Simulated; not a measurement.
# O4OsInAu2Y, r2SCAN: a self-consistent calculation at fixed positions

Program: an electronic-structure code (development build), plane waves with its own PAW datasets. The cell is a stack of two films. It was generated, and needn't be a real material.

## Input

Lengths are in Å, energies in eV and positions fractional. Keys for the starting density, mixing and convergence are left out.

```yaml
crystal:
  lattice:
    - [4.611637, 0.012154, -0.033917]
    - [-0.012451, -4.729553, 0.01139]
    - [-0.059014, -0.019345, 7.993047]
  atoms:
    - { symbol: O, position: [0.74764, 0.998895, 0.335744] }
    - { symbol: O, position: [0.736662, 0.628561, 0.109801] }
    - { symbol: O, position: [0.315667, 0.587189, 0.324928] }
    - { symbol: O, position: [0.329054, 0.044911, 0.123093] }
    - { symbol: Os, position: [0.514054, 0.805984, 0.215705] }
    - { symbol: In, position: [0.135759, 0.061548, 0.580139] }
    - { symbol: Au, position: [0.639012, 0.079128, 0.822899] }
    - { symbol: Au, position: [0.137995, 0.561918, 0.825201] }
    - { symbol: "Y", position: [0.643758, 0.587145, 0.598576] }
kpoints:
  mp_grid: { grid: [4, 4, 3], shift: [0.5, 0.5, 0.5] }
magnetization:
  spin_polarized: true
scf:
  occupations: { method: fermi_dirac, width: 0.017 }
hamiltonian:
  pseudopotentials: { kind: paw }
  xc: r2scan
basis:
  ecutwfc: 500
```

## Result

- Free energy: -49463.7728 eV per cell, -5495.9748 eV per atom (its zero depends on the PAW datasets)
- Energy extrapolated to zero smearing: -49463.7727 eV per cell
- Valence electrons: 102
- k-points at the start of the run: 24
- Spin: collinear
- Total spin moment of the cell: about 0.0 μB

Electrons near each atom are the smooth valence density's integral over a sphere (radii in Å: O 0.95, Os 1.40, In 1.40, Au 1.40, Y 1.40). The spheres may overlap, only waves up to 11 Å⁻¹ are summed, and the values aren't ionic charges. The spin moments are the program's own, from other spheres that don't overlap.

| Atom | Electrons | Spin moment, μB |
|---|---|---|
| O 1 | 5.82 | 0.08 |
| O 2 | 5.98 | 0.04 |
| O 3 | 5.93 | 0.07 |
| O 4 | 5.96 | 0.04 |
| Os 5 | 18.39 | 0.17 |
| In 6 | 11.42 | -0.06 |
| Au 7 | 17.79 | -0.03 |
| Au 8 | 17.79 | -0.06 |
| Y 9 | 8.78 | -0.10 |

Long-wave Fourier components of the smooth valence density, as its integral over the cell times exp(-iG·r), in electrons:

| h k l | d, Å | Re | Im |
|---|---|---|---|
| 0 0 1 | 7.992 | 3.80 | 11.0 |
| 0 1 0 | 4.729 | 8.58 | 15.1 |
| 1 0 0 | 4.611 | -15.0 | 0.44 |
| 0 1 1 | 4.079 | 12.5 | -2.77 |
| 0 1 -1 | 4.062 | -17.2 | 7.60 |
| 1 0 -1 | 4.020 | -6.58 | -12.9 |
| 0 0 2 | 3.996 | -24.6 | 2.43 |
| 1 0 1 | 3.969 | -3.74 | 17.1 |
| 1 -1 0 | 3.310 | -11.0 | 16.1 |
| 1 1 0 | 3.293 | -9.87 | 3.06 |
| 1 -1 -1 | 3.074 | -23.3 | 13.1 |
| 0 1 2 | 3.060 | 3.83 | -12.2 |
| 1 1 -1 | 3.053 | 7.85 | 9.82 |
| 0 1 -2 | 3.045 | -5.14 | -4.26 |

This state isn't known to be the ground state.
